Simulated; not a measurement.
# CoS4Ni2Ge, PBE: a self-consistent calculation at fixed positions

Program: an electronic-structure code (development build), plane waves with its own PAW datasets. The cell is a known structure type with other elements put in, at an estimated volume. It was generated, and needn't be a real material.

## Input

Lengths are in Å, energies in eV and positions fractional. Keys for the starting density, mixing and convergence are left out.

```yaml
crystal:
  lattice:
    - [0.0, 5.262717, 0.0]
    - [5.262717, 0.0, 0.0]
    - [2.631358, 2.631358, -5.202842]
  atoms:
    - { symbol: Co, position: [0.0, 0.0, 0.0] }
    - { symbol: S, position: [0.387, 0.387, 0.736] }
    - { symbol: S, position: [0.613, 0.123, 0.264] }
    - { symbol: S, position: [0.877, 0.877, 0.736] }
    - { symbol: S, position: [0.123, 0.613, 0.264] }
    - { symbol: Ni, position: [0.75, 0.25, 0.5] }
    - { symbol: Ni, position: [0.25, 0.75, 0.5] }
    - { symbol: Ge, position: [0.5, 0.5, 0.0] }
kpoints:
  mp_grid: { grid: [4, 4, 4], shift: [0.0, 0.0, 0.0] }
magnetization:
  spin_polarized: false
scf:
  occupations: { method: gaussian, width: 0.0184 }
  lower_state_search: "off"
hamiltonian:
  pseudopotentials: { kind: paw }
  xc: pbe
basis:
  ecutwfc: 420
```

## Result

- Free energy: -24710.5956 eV per cell, -3088.8244 eV per atom (its zero depends on the PAW datasets)
- Energy extrapolated to zero smearing: -24710.5939 eV per cell
- Valence electrons: 91
- k-points at the start of the run: 13
- Spin: not polarised

Electrons near each atom are the smooth valence density's integral over a sphere (radii in Å: Co 1.39, S 1.32, Ni 1.38, Ge 1.40). The spheres may overlap, only waves up to 11 Å⁻¹ are summed, and the values aren't ionic charges.

| Atom | Electrons |
|---|---|
| Co 1 | 16.61 |
| S 2 | 5.48 |
| S 3 | 5.48 |
| S 4 | 5.48 |
| S 5 | 5.48 |
| Ni 6 | 17.99 |
| Ni 7 | 17.99 |
| Ge 8 | 13.28 |

Long-wave Fourier components of the smooth valence density, as its integral over the cell times exp(-iG·r), in electrons:

| h k l | d, Å | Re | Im |
|---|---|---|---|
| 0 0 1 | 5.203 | -6.86 | 0.00 |
| 0 1 0 | 4.696 | 2.86 | 0.00 |
| 0 1 1 | 4.696 | 2.86 | 0.00 |
| 1 0 0 | 4.696 | 2.86 | 0.00 |
| 1 0 1 | 4.696 | 2.86 | 0.00 |
| 1 1 1 | 3.721 | -5.25 | 0.00 |
| 1 -1 0 | 3.721 | -5.25 | 0.00 |
| 1 1 2 | 3.027 | 49.5 | -10.4 |
| 1 1 0 | 3.027 | 49.5 | 10.4 |
| 1 -1 1 | 3.027 | 49.5 | 10.4 |
| 1 -1 -1 | 3.027 | 49.5 | -10.4 |
| 0 1 2 | 2.896 | 3.22 | 0.00 |
| 0 1 -1 | 2.896 | 3.22 | 0.00 |
| 1 0 2 | 2.896 | 3.22 | 0.00 |

This state isn't known to be the ground state.
